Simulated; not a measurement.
# Sn4Nd2Li2, PBE: a self-consistent calculation at fixed positions

Program: an electronic-structure code (development build), plane waves with its own PAW datasets. The cell is a known structure type with other elements put in, at an estimated volume. It was generated, and needn't be a real material.

## Input

Lengths are in Å, energies in eV and positions fractional. Keys for the starting density, mixing and convergence are left out.

```yaml
crystal:
  lattice:
    - [4.48708974, 0.0, 0.0]
    - [2.24354538, -9.11954352, 0.0]
    - [0.0, 0.0, -4.56683755]
  atoms:
    - { symbol: Sn, position: [0.459, 0.082, 0.75] }
    - { symbol: Sn, position: [0.541, 0.918, 0.25] }
    - { symbol: Nd, position: [0.099, 0.802, 0.75] }
    - { symbol: Nd, position: [0.901, 0.198, 0.25] }
    - { symbol: Sn, position: [0.754, 0.492, 0.75] }
    - { symbol: Sn, position: [0.246, 0.508, 0.25] }
    - { symbol: Li, position: [0.316, 0.368, 0.75] }
    - { symbol: Li, position: [0.684, 0.632, 0.25] }
kpoints:
  mp_grid: { grid: [4, 2, 4], shift: [0.0, 0.0, 0.0] }
magnetization:
  spin_polarized: true
scf:
  occupations: { method: fermi_dirac }
hamiltonian:
  pseudopotentials: { kind: paw }
  xc: pbe
basis:
  ecutwfc: 420
```

## Result

- Free energy: -39172.3037 eV per cell, -4896.5380 eV per atom (its zero depends on the PAW datasets)
- Energy extrapolated to zero smearing: -39172.1378 eV per cell
- Valence electrons: 90
- k-points at the start of the run: 20 (the crystal's symmetry wasn't imposed)
- Spin: collinear
- Total spin moment of the cell: about 0.0 μB

Electrons near each atom are the smooth valence density's integral over a sphere (radii in Å: Sn 1.40, Nd 1.40, Li 1.40). The spheres may overlap, only waves up to 11 Å⁻¹ are summed, and the values aren't ionic charges. The spin moments are the program's own, from other spheres that don't overlap.

| Atom | Electrons | Spin moment, μB |
|---|---|---|
| Sn 1 | 12.44 | 0.01 |
| Sn 2 | 12.44 | -0.01 |
| Nd 3 | 11.51 | 3.41 |
| Nd 4 | 11.51 | -3.41 |
| Sn 5 | 12.35 | 0.00 |
| Sn 6 | 12.35 | 0.00 |
| Li 7 | 3.20 | 0.00 |
| Li 8 | 3.20 | 0.00 |

Long-wave Fourier components of the smooth valence density, as its integral over the cell times exp(-iG·r), in electrons:

| h k l | d, Å | Re | Im |
|---|---|---|---|
| 0 1 0 | 9.120 | 1.00 | 0.00 |
| 0 2 0 | 4.560 | 16.7 | 0.00 |
| 1 1 0 | 4.357 | -6.41 | 0.00 |
| 1 0 0 | 4.357 | -6.41 | 0.00 |
| 0 1 1 | 4.083 | -2.50 | 0.00 |
| 0 1 -1 | 4.083 | 2.49 | 0.00 |
| 1 2 0 | 3.610 | -15.5 | 0.00 |
| 1 -1 0 | 3.610 | -15.5 | 0.00 |
| 0 2 1 | 3.227 | 0.60 | 0.00 |
| 0 2 -1 | 3.227 | -0.61 | 0.00 |
| 1 1 1 | 3.152 | 1.09 | 0.00 |
| 1 1 -1 | 3.152 | -1.09 | 0.00 |
| 1 0 1 | 3.152 | -1.10 | 0.00 |
| 1 0 -1 | 3.152 | 1.10 | 0.00 |

This state isn't known to be the ground state. An open f shell has many self-consistent states, and a run often ends in a higher one.
